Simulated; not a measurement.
# SrBi3Mg, PBE: a self-consistent calculation at fixed positions

Program: an electronic-structure code (development build), plane waves with its own PAW datasets. The cell is a known structure type with other elements put in, then strained and with its atoms displaced. It was generated, and needn't be a real material.

## Input

Lengths are in Å, energies in eV and positions fractional. Keys for the starting density, mixing and convergence are left out.

```yaml
crystal:
  lattice:
    - [-0.13039, 4.763903, -0.003751]
    - [4.751094, -0.13039, -0.074706]
    - [2.410945, 2.321807, -6.605307]
  atoms:
    - { symbol: Sr, position: [0.017102, 0.991054, 0.012682] }
    - { symbol: Bi, position: [0.602528, 0.621443, 0.797247] }
    - { symbol: Bi, position: [0.367378, 0.403564, 0.202694] }
    - { symbol: Bi, position: [0.747802, 0.274922, 0.481546] }
    - { symbol: Mg, position: [0.267024, 0.771739, 0.494675] }
kpoints:
  mp_grid: { grid: [4, 4, 3], shift: [0.0, 0.5, 0.5] }
magnetization:
  spin_polarized: false
scf:
  occupations: { method: fermi_dirac }
  lower_state_search: "off"
hamiltonian:
  pseudopotentials: { kind: paw }
  xc: pbe
basis:
  ecutwfc: 420
```

## Result

- Free energy: -42657.6602 eV per cell, -8531.5320 eV per atom (its zero depends on the PAW datasets)
- Energy extrapolated to zero smearing: -42657.6153 eV per cell
- Valence electrons: 65
- k-points at the start of the run: 24
- Spin: not polarised

Electrons near each atom are the smooth valence density's integral over a sphere (radii in Å: Sr 1.40, Bi 1.40, Mg 1.40). The spheres may overlap, only waves up to 11 Å⁻¹ are summed, and the values aren't ionic charges.

| Atom | Electrons |
|---|---|
| Sr 1 | 8.02 |
| Bi 2 | 13.05 |
| Bi 3 | 13.10 |
| Bi 4 | 12.91 |
| Mg 5 | 8.84 |

Long-wave Fourier components of the smooth valence density, as its integral over the cell times exp(-iG·r), in electrons:

| h k l | d, Å | Re | Im |
|---|---|---|---|
| 0 0 1 | 6.564 | -6.20 | -2.41 |
| 0 1 1 | 4.507 | -12.0 | 4.03 |
| 1 0 1 | 4.478 | -10.3 | -5.70 |
| 1 0 0 | 4.470 | -10.6 | 0.53 |
| 0 1 0 | 4.418 | -10.9 | -0.88 |
| 1 -1 0 | 3.456 | 6.73 | 0.49 |
| 0 0 2 | 3.282 | 6.29 | 1.68 |
| 1 1 1 | 3.271 | 6.29 | 1.38 |
| 0 1 2 | 3.268 | 11.1 | -2.22 |
| 1 0 2 | 3.225 | 6.41 | 0.06 |
| 1 0 -1 | 3.216 | 12.4 | -0.74 |
| 0 1 -1 | 3.168 | 12.1 | 1.14 |
| 1 -1 -1 | 3.084 | 23.8 | 0.70 |
| 1 -1 1 | 3.032 | 24.6 | 2.52 |

This state isn't known to be the ground state.
